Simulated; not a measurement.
# Sr3Li4N6Pt2, a composed functional: a self-consistent calculation at fixed positions

Program: an electronic-structure code (development build), plane waves with its own PAW datasets. The cell is a known structure type with other elements put in, at an estimated volume. It was generated, and needn't be a real material.

## Input

Lengths are in Å, energies in eV and positions fractional. Keys for the starting density, mixing and convergence are left out.

```yaml
crystal:
  lattice:
    - [3.011222, 4.914632, 0.0]
    - [3.011222, -4.914632, 0.0]
    - [0.138217, 0.0, -6.190794]
  atoms:
    - { symbol: Sr, position: [0.0, 0.0, 0.0] }
    - { symbol: Li, position: [0.542, 0.183, 0.8853] }
    - { symbol: Li, position: [0.817, 0.458, 0.1147] }
    - { symbol: Li, position: [0.458, 0.817, 0.1147] }
    - { symbol: Li, position: [0.183, 0.542, 0.8853] }
    - { symbol: Sr, position: [0.1898, 0.8102, 0.5] }
    - { symbol: Sr, position: [0.8102, 0.1898, 0.5] }
    - { symbol: "N", position: [0.5499, 0.8609, 0.8007] }
    - { symbol: "N", position: [0.1391, 0.4501, 0.1993] }
    - { symbol: "N", position: [0.4501, 0.1391, 0.1993] }
    - { symbol: "N", position: [0.8609, 0.5499, 0.8007] }
    - { symbol: "N", position: [0.3009, 0.3009, 0.6303] }
    - { symbol: "N", position: [0.6991, 0.6991, 0.3697] }
    - { symbol: Pt, position: [0.6122, 0.6122, 0.6787] }
    - { symbol: Pt, position: [0.3878, 0.3878, 0.3213] }
kpoints:
  mp_grid: { grid: [4, 4, 3], shift: [0.5, 0.5, 0.5] }
magnetization:
  spin_polarized: false
scf:
  occupations: { method: fermi_dirac, width: 0.0202 }
  lower_state_search: "off"
hamiltonian:
  pseudopotentials: { kind: paw }
  xc: { exchange: slater, correlation: lyp }
basis:
  ecutwfc: 420
```

## Result

- Free energy: -37485.7196 eV per cell, -2499.0480 eV per atom (its zero depends on the PAW datasets)
- Energy extrapolated to zero smearing: -37485.7145 eV per cell
- Valence electrons: 108
- k-points at the start of the run: 16
- Spin: not polarised

Electrons near each atom are the smooth valence density's integral over a sphere (radii in Å: Sr 1.40, Li 1.40, N 1.02, Pt 1.40). The spheres may overlap, only waves up to 11 Å⁻¹ are summed, and the values aren't ionic charges.

| Atom | Electrons |
|---|---|
| Sr 1 | 8.18 |
| Li 2 | 3.65 |
| Li 3 | 3.65 |
| Li 4 | 3.65 |
| Li 5 | 3.65 |
| Sr 6 | 8.25 |
| Sr 7 | 8.25 |
| N 8 | 5.01 |
| N 9 | 5.01 |
| N 10 | 5.01 |
| N 11 | 5.01 |
| N 12 | 4.92 |
| N 13 | 4.92 |
| Pt 14 | 18.36 |
| Pt 15 | 18.36 |

Long-wave Fourier components of the smooth valence density, as its integral over the cell times exp(-iG·r), in electrons:

| h k l | d, Å | Re | Im |
|---|---|---|---|
| 0 0 1 | 6.191 | -14.2 | 0.00 |
| 0 1 0 | 5.134 | -18.0 | 0.00 |
| 1 0 0 | 5.134 | -18.0 | 0.00 |
| 1 -1 0 | 4.915 | 21.7 | 0.00 |
| 0 1 1 | 3.990 | -7.02 | 0.00 |
| 1 0 1 | 3.990 | -7.02 | 0.00 |
| 0 1 -1 | 3.916 | 25.2 | 0.00 |
| 1 0 -1 | 3.916 | 25.2 | 0.00 |
| 1 -1 1 | 3.849 | -7.98 | 0.00 |
| 1 -1 -1 | 3.849 | -7.98 | 0.00 |
| 0 0 2 | 3.095 | -10.1 | 0.00 |
| 1 1 0 | 3.010 | -1.09 | 0.00 |
| 1 -2 0 | 2.878 | -13.1 | 0.00 |
| 2 -1 0 | 2.878 | -13.1 | 0.00 |

This state isn't known to be the ground state.
